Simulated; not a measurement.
# LaO6N3, revPBE0: a self-consistent calculation at fixed positions

Program: an electronic-structure code (development build), plane waves with its own PAW datasets. The cell is strained, with displaced atoms. It was generated, and needn't be a real material.

## Input

Lengths are in Å, energies in eV and positions fractional. Keys for the starting density, mixing and convergence are left out.

```yaml
crystal:
  lattice:
    - [5.413032, 3.21655, 1.540482]
    - [-5.169764, 2.991603, 1.0993]
    - [-0.073176, -6.215814, 1.337099]
  atoms:
    - { symbol: La, position: [0.288032, 0.286006, 0.291334] }
    - { symbol: O, position: [0.547861, 0.146076, 0.143133] }
    - { symbol: O, position: [0.152883, 0.562251, 0.151452] }
    - { symbol: O, position: [0.150225, 0.162127, 0.557516] }
    - { symbol: O, position: [0.594879, 0.853883, 0.849133] }
    - { symbol: O, position: [0.865716, 0.613353, 0.859593] }
    - { symbol: O, position: [0.850013, 0.845319, 0.591288] }
    - { symbol: "N", position: [0.425832, 0.88258, 0.885503] }
    - { symbol: "N", position: [0.868304, 0.411939, 0.875671] }
    - { symbol: "N", position: [0.910725, 0.912757, 0.458174] }
kpoints:
  mp_grid: { grid: [3, 3, 3], shift: [0, 0, 0] }
magnetization:
  spin_polarized: false
scf:
  occupations: { method: fermi_dirac }
hamiltonian:
  pseudopotentials: { kind: paw }
  xc: revpbe0
basis:
  ecutwfc: 420
```

## Result

The hybrid ran on the mesh above. Its free energy and density were then corrected to a 5×5×5 mesh, by adding the change that a revPBE run showed between the two meshes.

- Free energy: -10814.4642 eV per cell, -1081.4464 eV per atom (its zero depends on the PAW datasets)
- Valence electrons: 62
- k-points at the start of the run: 14
- Spin: not polarised

Electrons near each atom are the smooth valence density's integral over a sphere (radii in Å: La 1.40, O 0.95, N 1.02). The spheres may overlap, only waves up to 11 Å⁻¹ are summed, and the values aren't ionic charges.

| Atom | Electrons |
|---|---|
| La 1 | 8.12 |
| O 2 | 6.17 |
| O 3 | 5.94 |
| O 4 | 6.14 |
| O 5 | 6.01 |
| O 6 | 6.02 |
| O 7 | 6.10 |
| N 8 | 6.23 |
| N 9 | 5.81 |
| N 10 | 6.36 |

Long-wave Fourier components of the smooth valence density, as its integral over the cell times exp(-iG·r), in electrons:

| h k l | d, Å | Re | Im |
|---|---|---|---|
| 1 0 -1 | 5.453 | 4.98 | -0.10 |
| 1 -1 0 | 5.274 | 4.98 | 0.03 |
| 0 1 -1 | 5.254 | 5.42 | 0.25 |
| 1 0 0 | 3.749 | 3.95 | 1.67 |
| 0 0 1 | 3.658 | 3.44 | 3.17 |
| 0 1 0 | 3.534 | 4.30 | 2.46 |
| 2 -1 -1 | 3.116 | -10.4 | -3.82 |
| 1 1 -2 | 3.104 | -9.68 | 3.26 |
| 1 -1 1 | 3.096 | -21.0 | -0.36 |
| 1 1 -1 | 3.010 | -18.9 | 0.56 |
| 1 -2 1 | 3.005 | -9.05 | 1.98 |
| 1 -1 -1 | 2.923 | -19.5 | -1.10 |
| 2 -1 0 | 2.731 | 12.8 | -4.24 |
| 2 0 -2 | 2.726 | 14.4 | 0.50 |

This state isn't known to be the ground state.
